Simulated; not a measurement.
# As2EuZn2, PBE: a self-consistent calculation at fixed positions

Program: an electronic-structure code (development build), plane waves with its own PAW datasets. The cell is a known structure type with other elements put in, then strained and with its atoms displaced. It was generated, and needn't be a real material.

## Input

Lengths are in Å, energies in eV and positions fractional. Keys for the starting density, mixing and convergence are left out.

```yaml
crystal:
  lattice:
    - [4.293528, -0.002449, -0.014477]
    - [-2.148885, 3.614477, -0.02206]
    - [-0.024383, -0.05698, 7.171704]
  atoms:
    - { symbol: As, position: [0.371308, 0.719097, 0.292239] }
    - { symbol: As, position: [0.72124, 0.341647, 0.798414] }
    - { symbol: Eu, position: [0.926236, 0.923319, 0.043502] }
    - { symbol: Zn, position: [0.34707, 0.626664, 0.615844] }
    - { symbol: Zn, position: [0.624117, 0.240429, 0.36431] }
kpoints:
  mp_grid: { grid: [5, 5, 3], shift: [0.0, 0.0, 0.5] }
magnetization:
  spin_polarized: false
scf:
  occupations: { method: fermi_dirac }
  lower_state_search: "off"
hamiltonian:
  pseudopotentials: { kind: paw }
  xc: pbe
basis:
  ecutwfc: 420
```

## Result

- Free energy: -25110.9995 eV per cell, -5022.1999 eV per atom (its zero depends on the PAW datasets)
- Energy extrapolated to zero smearing: -25110.5678 eV per cell
- Valence electrons: 71
- k-points at the start of the run: 38
- Spin: not polarised

Electrons near each atom are the smooth valence density's integral over a sphere (radii in Å: As 1.40, Eu 1.40, Zn 1.40). The spheres may overlap, only waves up to 11 Å⁻¹ are summed, and the values aren't ionic charges.

| Atom | Electrons |
|---|---|
| As 1 | 14.69 |
| As 2 | 14.08 |
| Eu 3 | 14.83 |
| Zn 4 | 11.16 |
| Zn 5 | 11.74 |

Long-wave Fourier components of the smooth valence density, as its integral over the cell times exp(-iG·r), in electrons:

| h k l | d, Å | Re | Im |
|---|---|---|---|
| 0 0 1 | 7.171 | -0.61 | -5.14 |
| 1 -1 0 | 3.693 | -12.2 | 4.22 |
| 1 0 0 | 3.689 | -11.7 | 7.01 |
| 0 1 0 | 3.613 | -4.27 | 4.24 |
| 0 0 2 | 3.585 | -9.66 | 6.29 |
| 1 0 -1 | 3.299 | 25.0 | 6.90 |
| 1 -1 1 | 3.286 | 20.0 | -7.70 |
| 1 -1 -1 | 3.280 | 9.58 | -6.89 |
| 1 0 1 | 3.262 | 11.4 | 15.2 |
| 0 1 -1 | 3.248 | 2.66 | 10.8 |
| 0 1 1 | 3.206 | 20.6 | -10.2 |
| 1 0 -2 | 2.589 | 24.8 | 9.11 |
| 1 -1 2 | 2.575 | 29.8 | -14.9 |
| 1 -1 -2 | 2.570 | 5.24 | 15.1 |

This state isn't known to be the ground state.
